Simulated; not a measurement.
# K2Al2Si2O8, r2SCAN: a self-consistent calculation at fixed positions

Program: an electronic-structure code (development build), plane waves with its own PAW datasets. The cell is a slab in vacuum. It was generated, and needn't be a real material.

## Input

Lengths are in Å, energies in eV and positions fractional. Keys for the starting density, mixing and convergence are left out.

```yaml
crystal:
  lattice:
    - [5.119518, 0.0, 0.0]
    - [0.047419, 8.66446, 0.0]
    - [0.0, 0.0, 20.11775385]
  atoms:
    - { symbol: K, position: [0.590637, 0.235927, 0.57748762] }
    - { symbol: K, position: [0.594681, 0.755353, 0.56933107] }
    - { symbol: Al, position: [0.582073, 0.059154, 0.42251238] }
    - { symbol: Al, position: [0.089276, 0.547253, 0.4958554] }
    - { symbol: Si, position: [0.569089, 0.458627, 0.43572247] }
    - { symbol: Si, position: [0.095917, 0.954665, 0.49751043] }
    - { symbol: O, position: [0.261017, 0.002098, 0.44862515] }
    - { symbol: O, position: [0.711442, 0.9802, 0.49483837] }
    - { symbol: O, position: [0.203195, 0.024583, 0.5747917] }
    - { symbol: O, position: [0.817638, 0.501805, 0.48478182] }
    - { symbol: O, position: [0.315868, 0.521137, 0.43745121] }
    - { symbol: O, position: [0.232627, 0.503849, 0.57424353] }
    - { symbol: O, position: [0.573512, 0.256601, 0.43022113] }
    - { symbol: O, position: [0.087352, 0.765706, 0.50278717] }
kpoints:
  mp_grid: { grid: [4, 2, 1], shift: [0.5, 0.5, 0.0] }
magnetization:
  spin_polarized: false
scf:
  occupations: { method: fermi_dirac }
  lower_state_search: "off"
hamiltonian:
  pseudopotentials: { kind: paw }
  xc: r2scan
efield:
  axis: 3
  dipole_correction: true
basis:
  ecutwfc: 500
```

## Result

- Free energy: -9996.7150 eV per cell, -714.0511 eV per atom (its zero depends on the PAW datasets)
- Energy extrapolated to zero smearing: -9996.6123 eV per cell
- Valence electrons: 80
- k-points at the start of the run: 4
- Spin: not polarised

Electrons near each atom are the smooth valence density's integral over a sphere (radii in Å: K 1.40, Al 1.40, Si 1.40, O 0.95). The spheres may overlap, only waves up to 11 Å⁻¹ are summed, and the values aren't ionic charges.

| Atom | Electrons |
|---|---|
| K 1 | 7.81 |
| K 2 | 7.84 |
| Al 3 | 3.64 |
| Al 4 | 5.69 |
| Si 5 | 6.60 |
| Si 6 | 7.29 |
| O 7 | 6.12 |
| O 8 | 5.73 |
| O 9 | 5.62 |
| O 10 | 6.02 |
| O 11 | 6.12 |
| O 12 | 5.58 |
| O 13 | 5.81 |
| O 14 | 5.87 |

Long-wave Fourier components of the smooth valence density, as the integral over the cell of the density times exp(-iG·r), in electrons:

| h k l | d, Å | Re | Im |
|---|---|---|---|
| 0 0 1 | 20.118 | -73.9 | 3.02 |
| 0 0 2 | 10.059 | 57.4 | -4.78 |
| 0 1 0 | 8.665 | 1.23 | 0.75 |
| 0 1 1 | 7.958 | -3.58 | -0.15 |
| 0 1 -1 | 7.958 | 0.91 | -3.18 |
| 0 0 3 | 6.706 | -35.2 | 4.36 |
| 0 1 2 | 6.565 | 5.71 | 1.38 |
| 0 1 -2 | 6.565 | -2.41 | 6.75 |
| 0 1 3 | 5.303 | -7.26 | -3.84 |
| 0 1 -3 | 5.303 | 3.03 | -10.3 |
| 1 0 0 | 5.119 | -11.3 | -4.85 |
| 0 0 4 | 5.029 | 12.8 | -1.61 |
| 1 0 1 | 4.961 | 9.64 | 4.24 |
| 1 0 -1 | 4.961 | 8.94 | 3.91 |

This state isn't known to be the ground state.
